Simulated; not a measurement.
# Li4Br10Cs2Co, r2SCAN: a self-consistent calculation at fixed positions

Program: an electronic-structure code (development build), plane waves with its own PAW datasets. The cell is a crystal's, with a point defect. It was generated, and needn't be a real material.

## Input

Lengths are in Å, energies in eV and positions fractional. Keys for the starting density, mixing and convergence are left out.

```yaml
crystal:
  lattice:
    - [8.039643, 0.041804, 0.04101]
    - [0.03152, 6.13263, 0.044075]
    - [-3.067422, 0.058532, 10.296871]
  atoms:
    - { symbol: Li, position: [0.95682, 0.2416, 0.137254] }
    - { symbol: Li, position: [0.040987, 0.753694, 0.861503] }
    - { symbol: Br, position: [0.663328, 0.25063, 0.099998] }
    - { symbol: Br, position: [0.333328, 0.744564, 0.898596] }
    - { symbol: Br, position: [0.010446, 0.255198, 0.788586] }
    - { symbol: Br, position: [0.985763, 0.743497, 0.210448] }
    - { symbol: Cs, position: [0.470211, 0.253723, 0.747633] }
    - { symbol: Cs, position: [0.529664, 0.749889, 0.248507] }
    - { symbol: Br, position: [0.248294, 0.253333, 0.126945] }
    - { symbol: Br, position: [0.75528, 0.757225, 0.874114] }
    - { symbol: Br, position: [0.104903, 0.248141, 0.437394] }
    - { symbol: Br, position: [0.90175, 0.750352, 0.561829] }
    - { symbol: Br, position: [0.565601, 0.252156, 0.430801] }
    - { symbol: Br, position: [0.424884, 0.750818, 0.566298] }
    - { symbol: Li, position: [0.866616, 0.253037, 0.560022] }
    - { symbol: Li, position: [0.130398, 0.758828, 0.44081] }
    - { symbol: Co, position: [0.172375, 0.491129, 0.298609] }
kpoints:
  mp_grid: { grid: [3, 3, 2], shift: [0.5, 0.0, 0.5] }
magnetization:
  spin_polarized: false
scf:
  occupations: { method: gaussian, width: 0.0506 }
  lower_state_search: "off"
hamiltonian:
  pseudopotentials: { kind: paw }
  xc: r2scan
basis:
  ecutwfc: 500
```

## Result

- Free energy: -45269.9690 eV per cell, -2662.9394 eV per atom (its zero depends on the PAW datasets)
- Energy extrapolated to zero smearing: -45269.9543 eV per cell
- Valence electrons: 117
- k-points at the start of the run: 9
- Spin: not polarised

Electrons near each atom are the smooth valence density's integral over a sphere (radii in Å: Li 1.40, Br 1.40, Cs 1.40, Co 1.39). The spheres may overlap, only waves up to 11 Å⁻¹ are summed, and the values aren't ionic charges.

| Atom | Electrons |
|---|---|
| Li 1 | 2.84 |
| Li 2 | 2.81 |
| Br 3 | 6.08 |
| Br 4 | 6.05 |
| Br 5 | 6.01 |
| Br 6 | 6.20 |
| Cs 7 | 6.68 |
| Cs 8 | 6.68 |
| Br 9 | 6.03 |
| Br 10 | 5.98 |
| Br 11 | 6.13 |
| Br 12 | 6.05 |
| Br 13 | 6.04 |
| Br 14 | 6.02 |
| Li 15 | 2.70 |
| Li 16 | 2.93 |
| Co 17 | 16.56 |

Long-wave Fourier components of the smooth valence density, as its integral over the cell times exp(-iG·r), in electrons:

| h k l | d, Å | Re | Im |
|---|---|---|---|
| 0 0 1 | 10.312 | -7.65 | -15.5 |
| 1 0 0 | 7.716 | 6.44 | -14.4 |
| 1 0 -1 | 7.227 | 10.0 | 11.3 |
| 0 1 0 | 6.132 | -15.9 | -0.85 |
| 1 0 1 | 5.484 | -15.5 | -1.73 |
| 0 1 1 | 5.304 | 1.54 | 14.5 |
| 0 1 -1 | 5.237 | 7.19 | -14.1 |
| 0 0 2 | 5.156 | -13.2 | 8.55 |
| 1 0 -2 | 4.981 | -14.4 | 6.36 |
| 1 1 0 | 4.834 | -8.73 | 13.4 |
| 1 -1 0 | 4.768 | -4.93 | 13.2 |
| 1 1 -1 | 4.683 | -10.4 | -11.2 |
| 1 -1 -1 | 4.669 | -9.64 | -8.84 |
| 1 1 1 | 4.124 | 12.6 | 3.88 |

This state isn't known to be the ground state.
